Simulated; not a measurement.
# Mo4Ta4N4, a composed functional: a self-consistent calculation at fixed positions

Program: an electronic-structure code (development build), plane waves with its own PAW datasets. The cell is strained, with displaced atoms. It was generated, and needn't be a real material.

## Input

Lengths are in Å, energies in eV and positions fractional. Keys for the starting density, mixing and convergence are left out.

```yaml
crystal:
  lattice:
    - [6.244316, 0.004334, -0.084655]
    - [0.002167, 3.121472, -0.101524]
    - [-0.107158, -0.257024, 7.838629]
  atoms:
    - { symbol: Mo, position: [0.986634, 0.530211, 0.915783] }
    - { symbol: Mo, position: [0.494838, 0.499956, 0.887289] }
    - { symbol: Mo, position: [0.252162, 0.02536, 0.088361] }
    - { symbol: Mo, position: [0.754185, 0.960371, 0.100047] }
    - { symbol: Ta, position: [0.971342, 0.42744, 0.311862] }
    - { symbol: Ta, position: [0.498498, 0.452387, 0.325681] }
    - { symbol: Ta, position: [0.276237, 0.024409, 0.680252] }
    - { symbol: Ta, position: [0.756723, 0.063358, 0.677029] }
    - { symbol: "N", position: [0.02276, 0.531216, 0.627171] }
    - { symbol: "N", position: [0.50397, 0.497886, 0.635485] }
    - { symbol: "N", position: [0.236064, 0.036694, 0.384566] }
    - { symbol: "N", position: [0.766068, 0.923273, 0.39522] }
kpoints:
  mp_grid: { grid: [3, 6, 3], shift: [0.0, 0.0, 0.5] }
magnetization:
  spin_polarized: false
scf:
  occupations: { method: fermi_dirac }
  lower_state_search: "off"
hamiltonian:
  pseudopotentials: { kind: paw }
  xc: { exchange: { b88: 0.9, pbe: 0.1 }, correlation: pbe }
basis:
  ecutwfc: 420
```

## Result

- Free energy: -61284.1681 eV per cell, -5107.0140 eV per atom (its zero depends on the PAW datasets)
- Energy extrapolated to zero smearing: -61284.0970 eV per cell
- Valence electrons: 128
- k-points at the start of the run: 28
- Spin: not polarised

Electrons near each atom are the smooth valence density's integral over a sphere (radii in Å: Mo 1.40, Ta 1.40, N 1.02). The spheres may overlap, only waves up to 11 Å⁻¹ are summed, and the values aren't ionic charges.

| Atom | Electrons |
|---|---|
| Mo 1 | 13.06 |
| Mo 2 | 13.30 |
| Mo 3 | 12.95 |
| Mo 4 | 13.15 |
| Ta 5 | 11.60 |
| Ta 6 | 11.30 |
| Ta 7 | 11.58 |
| Ta 8 | 11.46 |
| N 9 | 4.90 |
| N 10 | 5.17 |
| N 11 | 4.92 |
| N 12 | 5.03 |

Long-wave Fourier components of the smooth valence density, as its integral over the cell times exp(-iG·r), in electrons:

| h k l | d, Å | Re | Im |
|---|---|---|---|
| 0 0 1 | 7.824 | 8.47 | 1.28 |
| 1 0 0 | 6.243 | -0.54 | 2.03 |
| 1 0 -1 | 4.946 | -0.37 | 3.18 |
| 1 0 1 | 4.816 | 3.81 | -4.27 |
| 0 0 2 | 3.912 | -7.08 | -0.40 |
| 1 0 -2 | 3.356 | 4.01 | -0.44 |
| 1 0 2 | 3.275 | 2.38 | -1.85 |
| 2 0 0 | 3.121 | -0.21 | 6.93 |
| 0 1 0 | 3.116 | -0.24 | -5.22 |
| 0 1 -1 | 2.962 | 0.93 | 7.96 |
| 2 0 -1 | 2.927 | 0.43 | -2.89 |
| 2 0 1 | 2.872 | 0.52 | 4.29 |
| 0 1 1 | 2.832 | -1.86 | -0.08 |
| 1 1 0 | 2.788 | -2.67 | -0.25 |

This state isn't known to be the ground state.
